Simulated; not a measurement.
# Eu2S2I2, r2SCAN: a self-consistent calculation at fixed positions

Program: an electronic-structure code (development build), plane waves with its own PAW datasets. The cell is a known structure type with other elements put in, then strained and with its atoms displaced. It was generated, and needn't be a real material.

## Input

Lengths are in Å, energies in eV and positions fractional. Keys for the starting density, mixing and convergence are left out.

```yaml
crystal:
  lattice:
    - [4.806707, -0.118514, -0.047112]
    - [-2.50599, 4.074881, 0.122673]
    - [-0.044271, -2.403308, 11.401746]
  atoms:
    - { symbol: Eu, position: [0.398533, 0.762061, 0.140936] }
    - { symbol: Eu, position: [0.629116, 0.236954, 0.857239] }
    - { symbol: S, position: [0.308941, 0.620764, 0.904798] }
    - { symbol: S, position: [0.671577, 0.376088, 0.085044] }
    - { symbol: I, position: [0.089789, 0.216082, 0.346492] }
    - { symbol: I, position: [0.900588, 0.769352, 0.645572] }
kpoints:
  mp_grid: { grid: [5, 5, 2], shift: [0.0, 0.5, 0.0] }
magnetization:
  spin_polarized: false
scf:
  occupations: { method: cold, width: 0.0313 }
hamiltonian:
  pseudopotentials: { kind: paw }
  xc: r2scan
basis:
  ecutwfc: 500
```

## Result

- Free energy: -34424.2473 eV per cell, -5737.3745 eV per atom (its zero depends on the PAW datasets)
- Energy extrapolated to zero smearing: -34424.2473 eV per cell
- Valence electrons: 80
- k-points at the start of the run: 26
- Spin: not polarised

Electrons near each atom are the smooth valence density's integral over a sphere (radii in Å: Eu 1.40, S 1.32, I 1.40). The spheres may overlap, only waves up to 11 Å⁻¹ are summed, and the values aren't ionic charges.

| Atom | Electrons |
|---|---|
| Eu 1 | 14.58 |
| Eu 2 | 14.62 |
| S 3 | 5.45 |
| S 4 | 5.46 |
| I 5 | 15.05 |
| I 6 | 15.04 |

Long-wave Fourier components of the smooth valence density, as its integral over the cell times exp(-iG·r), in electrons:

| h k l | d, Å | Re | Im |
|---|---|---|---|
| 0 0 1 | 11.456 | 10.4 | -0.04 |
| 0 0 2 | 5.728 | -10.4 | -0.26 |
| 1 -1 0 | 4.202 | -2.41 | 1.13 |
| 1 -1 1 | 4.053 | 0.26 | -0.67 |
| 1 0 0 | 4.009 | -0.22 | 1.95 |
| 0 1 -1 | 3.960 | -1.45 | 0.44 |
| 0 1 0 | 3.946 | 0.32 | 0.14 |
| 1 0 -1 | 3.918 | -6.41 | -0.30 |
| 1 -1 -1 | 3.845 | -45.0 | 3.18 |
| 0 0 3 | 3.819 | 1.77 | 1.31 |
| 1 0 1 | 3.663 | -43.0 | 0.63 |
| 0 1 -2 | 3.568 | -42.2 | 0.15 |
| 0 1 1 | 3.537 | -9.48 | -1.58 |
| 1 -1 2 | 3.528 | -9.65 | -2.94 |

This state isn't known to be the ground state.
